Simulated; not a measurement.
# Zr8Ti8As8, PBE: a self-consistent calculation at fixed positions

Program: an electronic-structure code (development build), plane waves with its own PAW datasets. The cell is disordered. It was generated, and needn't be a real material.

## Input

Lengths are in Å, energies in eV and positions fractional. Keys for the starting density, mixing and convergence are left out.

```yaml
crystal:
  lattice:
    - [6.560992, -0.21994, -1.297128]
    - [-0.437833, 7.741576, 0.377451]
    - [1.408659, -0.602131, 8.940384]
  atoms:
    - { symbol: Zr, position: [0.48378, 0.112475, 0.769672] }
    - { symbol: Zr, position: [0.132088, 0.497637, 0.307876] }
    - { symbol: Zr, position: [0.948587, 0.032048, 0.584002] }
    - { symbol: Zr, position: [0.392347, 0.370357, 0.545979] }
    - { symbol: Zr, position: [0.952632, 0.641568, 0.894567] }
    - { symbol: Zr, position: [0.261851, 0.146462, 0.252198] }
    - { symbol: Zr, position: [0.999089, 0.502121, 0.605765] }
    - { symbol: Zr, position: [0.226012, 0.396614, 0.011871] }
    - { symbol: Ti, position: [0.844413, 0.08453, 0.178766] }
    - { symbol: Ti, position: [0.832152, 0.969022, 0.882019] }
    - { symbol: Ti, position: [0.711901, 0.511441, 0.368762] }
    - { symbol: Ti, position: [0.800669, 0.305737, 0.945198] }
    - { symbol: Ti, position: [0.552478, 0.050007, 0.463163] }
    - { symbol: Ti, position: [0.342962, 0.77603, 0.640399] }
    - { symbol: Ti, position: [0.534911, 0.534135, 0.824909] }
    - { symbol: Ti, position: [0.168837, 0.800718, 0.13377] }
    - { symbol: As, position: [0.563129, 0.338247, 0.148057] }
    - { symbol: As, position: [0.722531, 0.754856, 0.663355] }
    - { symbol: As, position: [0.6568, 0.669752, 0.086957] }
    - { symbol: As, position: [0.200003, 0.05686, 0.962677] }
    - { symbol: As, position: [0.149664, 0.849064, 0.407117] }
    - { symbol: As, position: [0.788387, 0.836717, 0.36247] }
    - { symbol: As, position: [0.149815, 0.259728, 0.75411] }
    - { symbol: As, position: [0.523632, 0.895508, 0.210228] }
kpoints:
  mp_grid: { grid: [3, 3, 2], shift: [0.0, 0.5, 0.5] }
magnetization:
  spin_polarized: false
scf:
  occupations: { method: fermi_dirac }
  lower_state_search: "off"
hamiltonian:
  pseudopotentials: { kind: paw }
  xc: pbe
basis:
  ecutwfc: 420
```

## Result

- Free energy: -92312.8489 eV per cell, -3846.3687 eV per atom (its zero depends on the PAW datasets)
- Energy extrapolated to zero smearing: -92312.3817 eV per cell
- Valence electrons: 312
- k-points at the start of the run: 9
- Spin: not polarised

Electrons near each atom are the smooth valence density's integral over a sphere (radii in Å: Zr 1.40, Ti 1.40, As 1.40). The spheres may overlap, only waves up to 11 Å⁻¹ are summed, and the values aren't ionic charges.

| Atom | Electrons |
|---|---|
| Zr 1 | 10.26 |
| Zr 2 | 10.19 |
| Zr 3 | 10.28 |
| Zr 4 | 10.25 |
| Zr 5 | 10.35 |
| Zr 6 | 10.36 |
| Zr 7 | 10.23 |
| Zr 8 | 10.40 |
| Ti 9 | 10.91 |
| Ti 10 | 11.09 |
| Ti 11 | 10.95 |
| Ti 12 | 11.04 |
| Ti 13 | 11.03 |
| Ti 14 | 10.87 |
| Ti 15 | 10.96 |
| Ti 16 | 11.10 |
| As 17 | 14.39 |
| As 18 | 14.38 |
| As 19 | 14.22 |
| As 20 | 14.43 |
| As 21 | 14.47 |
| As 22 | 14.64 |
| As 23 | 14.63 |
| As 24 | 14.63 |

Long-wave Fourier components of the smooth valence density, as its integral over the cell times exp(-iG·r), in electrons:

| h k l | d, Å | Re | Im |
|---|---|---|---|
| 0 0 1 | 9.060 | 8.79 | -9.80 |
| 0 1 0 | 7.723 | 16.7 | 11.1 |
| 1 0 0 | 6.654 | -2.36 | 7.55 |
| 0 1 -1 | 5.969 | -19.9 | -10.1 |
| 0 1 1 | 5.790 | 6.48 | -32.6 |
| 1 0 -1 | 5.467 | -5.12 | -9.08 |
| 1 -1 0 | 5.306 | 32.6 | -8.87 |
| 1 0 1 | 5.265 | 4.50 | 14.1 |
| 1 1 0 | 4.812 | -22.0 | 0.60 |
| 1 -1 -1 | 4.600 | 23.0 | -17.5 |
| 1 -1 1 | 4.559 | -2.61 | 10.1 |
| 0 0 2 | 4.530 | -10.5 | -4.69 |
| 1 1 -1 | 4.336 | 5.67 | -6.02 |
| 1 1 1 | 4.168 | 18.7 | -28.0 |

This state isn't known to be the ground state.
